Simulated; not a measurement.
# Ca2S6Cu2K2, r2SCAN: a self-consistent calculation at fixed positions

Program: an electronic-structure code (development build), plane waves with its own PAW datasets. The cell is a known structure type with other elements put in, then strained and with its atoms displaced. It was generated, and needn't be a real material.

## Input

Lengths are in Å, energies in eV and positions fractional. Keys for the starting density, mixing and convergence are left out.

```yaml
crystal:
  lattice:
    - [4.044102, -0.049921, 0.066398]
    - [2.106944, -6.731425, 0.043817]
    - [-0.171701, 0.016146, -10.515336]
  atoms:
    - { symbol: Ca, position: [0.037883, 0.014384, 0.487811] }
    - { symbol: Ca, position: [0.025137, 0.985921, 0.013631] }
    - { symbol: S, position: [0.989595, 0.091915, 0.754971] }
    - { symbol: S, position: [0.122349, 0.825213, 0.26949] }
    - { symbol: Cu, position: [0.542877, 0.940478, 0.753884] }
    - { symbol: Cu, position: [0.503815, 0.104877, 0.260127] }
    - { symbol: K, position: [0.699001, 0.53211, 0.246825] }
    - { symbol: K, position: [0.201927, 0.485252, 0.776746] }
    - { symbol: S, position: [0.608608, 0.725915, 0.548169] }
    - { symbol: S, position: [0.282436, 0.270942, 0.068031] }
    - { symbol: S, position: [0.34975, 0.241612, 0.424627] }
    - { symbol: S, position: [0.636953, 0.700809, 0.939647] }
kpoints:
  mp_grid: { grid: [5, 3, 2], shift: [0.0, 0.5, 0.0] }
magnetization:
  spin_polarized: false
scf:
  occupations: { method: fermi_dirac }
  lower_state_search: "off"
hamiltonian:
  pseudopotentials: { kind: paw }
  xc: r2scan
basis:
  ecutwfc: 500
```

## Result

- Free energy: -25436.2851 eV per cell, -2119.6904 eV per atom (its zero depends on the PAW datasets)
- Energy extrapolated to zero smearing: -25436.0771 eV per cell
- Valence electrons: 112
- k-points at the start of the run: 16
- Spin: not polarised

Electrons near each atom are the smooth valence density's integral over a sphere (radii in Å: Ca 1.40, S 1.32, Cu 1.40, K 1.40). The spheres may overlap, only waves up to 11 Å⁻¹ are summed, and the values aren't ionic charges.

| Atom | Electrons |
|---|---|
| Ca 1 | 8.67 |
| Ca 2 | 8.46 |
| S 3 | 5.39 |
| S 4 | 5.26 |
| Cu 5 | 18.51 |
| Cu 6 | 18.72 |
| K 7 | 7.91 |
| K 8 | 7.84 |
| S 9 | 5.12 |
| S 10 | 5.25 |
| S 11 | 5.57 |
| S 12 | 5.21 |

Long-wave Fourier components of the smooth valence density, as its integral over the cell times exp(-iG·r), in electrons:

| h k l | d, Å | Re | Im |
|---|---|---|---|
| 0 0 1 | 10.511 | 0.30 | -2.76 |
| 0 1 0 | 6.705 | 36.3 | -1.98 |
| 0 1 -1 | 5.659 | 11.8 | -1.14 |
| 0 1 1 | 5.646 | -18.8 | 3.58 |
| 0 0 2 | 5.255 | -28.5 | 7.23 |
| 0 1 -2 | 4.141 | -9.05 | 1.81 |
| 0 1 2 | 4.131 | -7.93 | 4.17 |
| 1 1 0 | 3.897 | -20.5 | 1.51 |
| 1 0 0 | 3.843 | -20.0 | -2.01 |
| 1 1 -1 | 3.693 | -6.72 | 7.17 |
| 1 0 -1 | 3.645 | 2.26 | -3.78 |
| 1 1 1 | 3.616 | 5.87 | -5.12 |
| 1 0 1 | 3.575 | 2.49 | 3.42 |
| 0 0 3 | 3.504 | -0.69 | -3.61 |

This state isn't known to be the ground state.
